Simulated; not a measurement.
# Sc12Sn4B4Cl, r2SCAN: a self-consistent calculation at fixed positions

Program: an electronic-structure code (development build), plane waves with its own PAW datasets. The cell is a crystal's, with a point defect. It was generated, and needn't be a real material.

## Input

Lengths are in Å, energies in eV and positions fractional. Keys for the starting density, mixing and convergence are left out.

```yaml
crystal:
  lattice:
    - [9.487919, 4.771893, -0.02971]
    - [0.015259, 9.513268, 0.014771]
    - [-0.018548, 0.007386, 4.736465]
  atoms:
    - { symbol: Sc, position: [0.004705, 0.248909, 0.500308] }
    - { symbol: Sc, position: [0.998321, 0.752348, 0.489843] }
    - { symbol: Sc, position: [0.501206, 0.008061, 0.509793] }
    - { symbol: Sc, position: [0.501442, 0.497335, 0.483117] }
    - { symbol: Sc, position: [0.249103, 0.373747, 0.506564] }
    - { symbol: Sc, position: [0.255697, 0.870682, 0.499117] }
    - { symbol: Sc, position: [0.747327, 0.130137, 0.493475] }
    - { symbol: Sc, position: [0.747429, 0.622232, 0.506559] }
    - { symbol: Sc, position: [0.250095, 0.128163, 0.985071] }
    - { symbol: Sc, position: [0.250278, 0.625731, 0.999319] }
    - { symbol: Sc, position: [0.75189, 0.373449, 0.995657] }
    - { symbol: Sc, position: [0.745458, 0.873358, 0.994543] }
    - { symbol: Sn, position: [0.997638, 0.999892, 0.000311] }
    - { symbol: Sn, position: [0.00216, 0.498731, 0.999902] }
    - { symbol: Sn, position: [0.492924, 0.257937, 0.996863] }
    - { symbol: Sn, position: [0.498552, 0.751454, 0.986996] }
    - { symbol: B, position: [0.247602, 0.122995, 0.507211] }
    - { symbol: B, position: [0.254984, 0.616459, 0.506903] }
    - { symbol: B, position: [0.74893, 0.376616, 0.492473] }
    - { symbol: B, position: [0.74874, 0.877454, 0.493595] }
    - { symbol: Cl, position: [0.481048, 0.770775, 0.417949] }
kpoints:
  mp_grid: { grid: [2, 2, 4], shift: [0.5, 0.0, 0.5] }
magnetization:
  spin_polarized: false
scf:
  occupations: { method: fermi_dirac }
  lower_state_search: "off"
hamiltonian:
  pseudopotentials: { kind: paw }
  xc: r2scan
basis:
  ecutwfc: 500
```

## Result

- Free energy: -51562.2373 eV per cell, -2455.3446 eV per atom (its zero depends on the PAW datasets)
- Energy extrapolated to zero smearing: -51562.1295 eV per cell
- Valence electrons: 207
- k-points at the start of the run: 8
- Spin: not polarised

Electrons near each atom are the smooth valence density's integral over a sphere (radii in Å: Sc 1.40, Sn 1.40, B 1.15, Cl 1.28). The spheres may overlap, only waves up to 11 Å⁻¹ are summed, and the values aren't ionic charges.

| Atom | Electrons |
|---|---|
| Sc 1 | 9.49 |
| Sc 2 | 9.46 |
| Sc 3 | 9.66 |
| Sc 4 | 9.62 |
| Sc 5 | 9.50 |
| Sc 6 | 9.83 |
| Sc 7 | 9.48 |
| Sc 8 | 9.58 |
| Sc 9 | 9.51 |
| Sc 10 | 9.50 |
| Sc 11 | 9.49 |
| Sc 12 | 9.49 |
| Sn 13 | 12.25 |
| Sn 14 | 12.26 |
| Sn 15 | 12.27 |
| Sn 16 | 12.74 |
| B 17 | 2.91 |
| B 18 | 2.88 |
| B 19 | 2.90 |
| B 20 | 2.87 |
| Cl 21 | 6.93 |

Long-wave Fourier components of the smooth valence density, as its integral over the cell times exp(-iG·r), in electrons:

| h k l | d, Å | Re | Im |
|---|---|---|---|
| 1 0 0 | 9.480 | -7.28 | -1.50 |
| 1 1 0 | 8.514 | -0.34 | -6.04 |
| 0 1 0 | 8.492 | -0.17 | 5.04 |
| 2 1 0 | 5.272 | -0.39 | 5.51 |
| 1 -1 0 | 5.256 | -0.60 | 5.59 |
| 1 2 0 | 4.757 | 5.59 | -0.10 |
| 2 0 0 | 4.740 | 5.44 | 1.55 |
| 0 0 1 | 4.736 | -4.08 | -0.60 |
| 2 2 0 | 4.257 | -4.20 | 0.01 |
| 1 0 -1 | 4.250 | 3.97 | -1.04 |
| 0 2 0 | 4.246 | -5.58 | 2.31 |
| 1 0 1 | 4.224 | 5.47 | 1.11 |
| 0 1 1 | 4.148 | 1.57 | -2.72 |
| 1 1 -1 | 4.140 | 0.27 | 6.91 |

This state isn't known to be the ground state.
